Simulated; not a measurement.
# O16Ta4In4Sn, PBE: a self-consistent calculation at fixed positions

Program: an electronic-structure code (development build), plane waves with its own PAW datasets. The cell is a crystal's, with a point defect. It was generated, and needn't be a real material.

## Input

Lengths are in Å, energies in eV and positions fractional. Keys for the starting density, mixing and convergence are left out.

```yaml
crystal:
  lattice:
    - [5.139182, 0.003022, -5.343562]
    - [0.001656, 5.981861, -0.001792]
    - [4.869147, -0.000252, 5.339553]
  atoms:
    - { symbol: O, position: [0.337414, 0.140734, 0.903915] }
    - { symbol: O, position: [0.819175, 0.059617, 0.393451] }
    - { symbol: O, position: [0.431721, 0.090142, 0.338555] }
    - { symbol: O, position: [0.933397, 0.111566, 0.81438] }
    - { symbol: O, position: [0.187881, 0.889208, 0.603134] }
    - { symbol: O, position: [0.682758, 0.889091, 0.092647] }
    - { symbol: O, position: [0.073041, 0.880379, 0.16123] }
    - { symbol: O, position: [0.561958, 0.829338, 0.642423] }
    - { symbol: O, position: [0.11828, 0.398721, 0.19088] }
    - { symbol: O, position: [0.593853, 0.412372, 0.667705] }
    - { symbol: O, position: [0.143211, 0.385243, 0.585126] }
    - { symbol: O, position: [0.63202, 0.381824, 0.093913] }
    - { symbol: O, position: [0.365446, 0.613289, 0.302518] }
    - { symbol: O, position: [0.857744, 0.60779, 0.79409] }
    - { symbol: O, position: [0.347077, 0.588097, 0.908945] }
    - { symbol: O, position: [0.878451, 0.638239, 0.421324] }
    - { symbol: Ta, position: [0.125667, 0.669189, 0.355924] }
    - { symbol: Ta, position: [0.605498, 0.668292, 0.898465] }
    - { symbol: Ta, position: [0.379478, 0.326521, 0.115515] }
    - { symbol: Ta, position: [0.869608, 0.30679, 0.618456] }
    - { symbol: In, position: [0.381013, 0.176499, 0.650972] }
    - { symbol: In, position: [0.882203, 0.163992, 0.119928] }
    - { symbol: In, position: [0.119431, 0.824404, 0.853468] }
    - { symbol: In, position: [0.623675, 0.833752, 0.406155] }
    - { symbol: Sn, position: [0.17954, 0.354529, 0.809683] }
kpoints:
  mp_grid: { grid: [3, 3, 3], shift: [0.0, 0.5, 0.5] }
magnetization:
  spin_polarized: false
scf:
  occupations: { method: fermi_dirac }
  lower_state_search: "off"
hamiltonian:
  pseudopotentials: { kind: paw }
  xc: pbe
total_charge: -1
basis:
  ecutwfc: 420
```

## Result

- Free energy: -77204.6003 eV per cell, -3088.1840 eV per atom (its zero depends on the PAW datasets)
- Energy extrapolated to zero smearing: -77204.4354 eV per cell
- Valence electrons: 215
- k-points at the start of the run: 14
- Spin: not polarised

Electrons near each atom are the smooth valence density's integral over a sphere (radii in Å: O 0.95, Ta 1.40, In 1.40, Sn 1.40). The spheres may overlap, only waves up to 11 Å⁻¹ are summed, and the values aren't ionic charges.

| Atom | Electrons |
|---|---|
| O 1 | 6.05 |
| O 2 | 5.71 |
| O 3 | 5.64 |
| O 4 | 5.80 |
| O 5 | 5.72 |
| O 6 | 5.68 |
| O 7 | 5.73 |
| O 8 | 5.82 |
| O 9 | 5.75 |
| O 10 | 5.66 |
| O 11 | 6.08 |
| O 12 | 5.74 |
| O 13 | 5.79 |
| O 14 | 5.66 |
| O 15 | 5.89 |
| O 16 | 5.72 |
| Ta 17 | 11.87 |
| Ta 18 | 11.43 |
| Ta 19 | 11.83 |
| Ta 20 | 11.45 |
| In 21 | 12.20 |
| In 22 | 11.50 |
| In 23 | 11.77 |
| In 24 | 12.13 |
| Sn 25 | 14.59 |

Long-wave Fourier components of the smooth valence density, as its integral over the cell times exp(-iG·r), in electrons:

| h k l | d, Å | Re | Im |
|---|---|---|---|
| 1 0 0 | 7.398 | 3.08 | -13.3 |
| 0 0 1 | 7.211 | 3.36 | 13.5 |
| 0 1 0 | 5.982 | -6.50 | -6.40 |
| 1 0 -1 | 5.341 | -11.4 | -8.44 |
| 1 0 1 | 5.003 | 7.86 | -4.50 |
| 1 1 0 | 4.653 | -8.78 | 7.49 |
| 1 -1 0 | 4.650 | 10.0 | 12.7 |
| 0 1 -1 | 4.604 | -15.3 | -0.93 |
| 0 1 1 | 4.604 | 4.10 | -15.0 |
| 1 1 -1 | 3.985 | -5.19 | 11.1 |
| 1 -1 -1 | 3.983 | 10.7 | -7.55 |
| 1 1 1 | 3.838 | 40.5 | -4.73 |
| 1 -1 1 | 3.837 | 35.5 | 10.3 |
| 2 0 0 | 3.699 | -3.51 | -6.01 |

This state isn't known to be the ground state.
